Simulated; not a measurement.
# Si2Cu4Al2P8, a composed functional: a self-consistent calculation at fixed positions

Program: an electronic-structure code (development build), plane waves with its own PAW datasets. The cell is disordered. It was generated, and needn't be a real material.

## Input

Lengths are in Å, energies in eV and positions fractional. Keys for the starting density, mixing and convergence are left out.

```yaml
crystal:
  lattice:
    - [7.424316, 0.192995, -0.702238]
    - [-1.042431, 6.17937, -0.189351]
    - [-0.214732, 0.871971, 6.830437]
  atoms:
    - { symbol: Si, position: [0.896613, 0.156239, 0.127617] }
    - { symbol: Si, position: [0.347951, 0.606052, 0.62367] }
    - { symbol: Cu, position: [0.088957, 0.953481, 0.444986] }
    - { symbol: Cu, position: [0.330993, 0.539589, 0.032123] }
    - { symbol: Cu, position: [0.049681, 0.495111, 0.355376] }
    - { symbol: Cu, position: [0.478834, 0.966722, 0.403963] }
    - { symbol: Al, position: [0.491091, 0.24271, 0.713909] }
    - { symbol: Al, position: [0.604328, 0.870787, 0.909348] }
    - { symbol: P, position: [0.789945, 0.21738, 0.539882] }
    - { symbol: P, position: [0.921285, 0.916482, 0.782866] }
    - { symbol: P, position: [0.034638, 0.343022, 0.81318] }
    - { symbol: P, position: [0.25786, 0.904722, 0.810833] }
    - { symbol: P, position: [0.540743, 0.459877, 0.378238] }
    - { symbol: P, position: [0.229802, 0.104564, 0.102571] }
    - { symbol: P, position: [0.571813, 0.239112, 0.091683] }
    - { symbol: P, position: [0.77747, 0.757877, 0.253926] }
kpoints:
  mp_grid: { grid: [3, 3, 3], shift: [0.0, 0.5, 0.0] }
magnetization:
  spin_polarized: false
scf:
  occupations: { method: fermi_dirac, width: 0.0168 }
  lower_state_search: "off"
hamiltonian:
  pseudopotentials: { kind: paw }
  xc: { exchange: b88, correlation: lyp }
basis:
  ecutwfc: 420
```

## Result

- Free energy: -34966.2822 eV per cell, -2185.3926 eV per atom (its zero depends on the PAW datasets)
- Energy extrapolated to zero smearing: -34966.2779 eV per cell
- Valence electrons: 130
- k-points at the start of the run: 14
- Spin: not polarised

Electrons near each atom are the smooth valence density's integral over a sphere (radii in Å: Si 1.40, Cu 1.40, Al 1.40, P 1.39). The spheres may overlap, only waves up to 11 Å⁻¹ are summed, and the values aren't ionic charges.

| Atom | Electrons |
|---|---|
| Si 1 | 3.09 |
| Si 2 | 3.06 |
| Cu 3 | 18.18 |
| Cu 4 | 18.24 |
| Cu 5 | 18.12 |
| Cu 6 | 18.20 |
| Al 7 | 2.01 |
| Al 8 | 1.96 |
| P 9 | 4.26 |
| P 10 | 4.26 |
| P 11 | 4.18 |
| P 12 | 4.46 |
| P 13 | 4.33 |
| P 14 | 4.32 |
| P 15 | 4.40 |
| P 16 | 4.24 |

Long-wave Fourier components of the smooth valence density, as its integral over the cell times exp(-iG·r), in electrons:

| h k l | d, Å | Re | Im |
|---|---|---|---|
| 1 0 0 | 7.346 | 4.52 | -28.8 |
| 0 0 1 | 6.814 | -20.2 | -29.8 |
| 0 1 0 | 6.188 | 5.18 | 5.17 |
| 1 0 -1 | 5.291 | -9.99 | -2.41 |
| 1 -1 0 | 5.059 | -13.7 | 10.0 |
| 0 1 1 | 4.787 | -24.3 | -0.73 |
| 1 0 1 | 4.745 | -20.2 | -6.13 |
| 1 1 0 | 4.462 | 2.21 | 6.44 |
| 0 1 -1 | 4.399 | -28.9 | -8.94 |
| 1 -1 -1 | 4.375 | 17.6 | 8.94 |
| 1 -1 1 | 3.807 | 17.2 | 31.0 |
| 1 1 -1 | 3.742 | 10.8 | 0.05 |
| 1 1 1 | 3.724 | 14.5 | 30.0 |
| 2 0 0 | 3.673 | 25.5 | -3.84 |

This state isn't known to be the ground state.
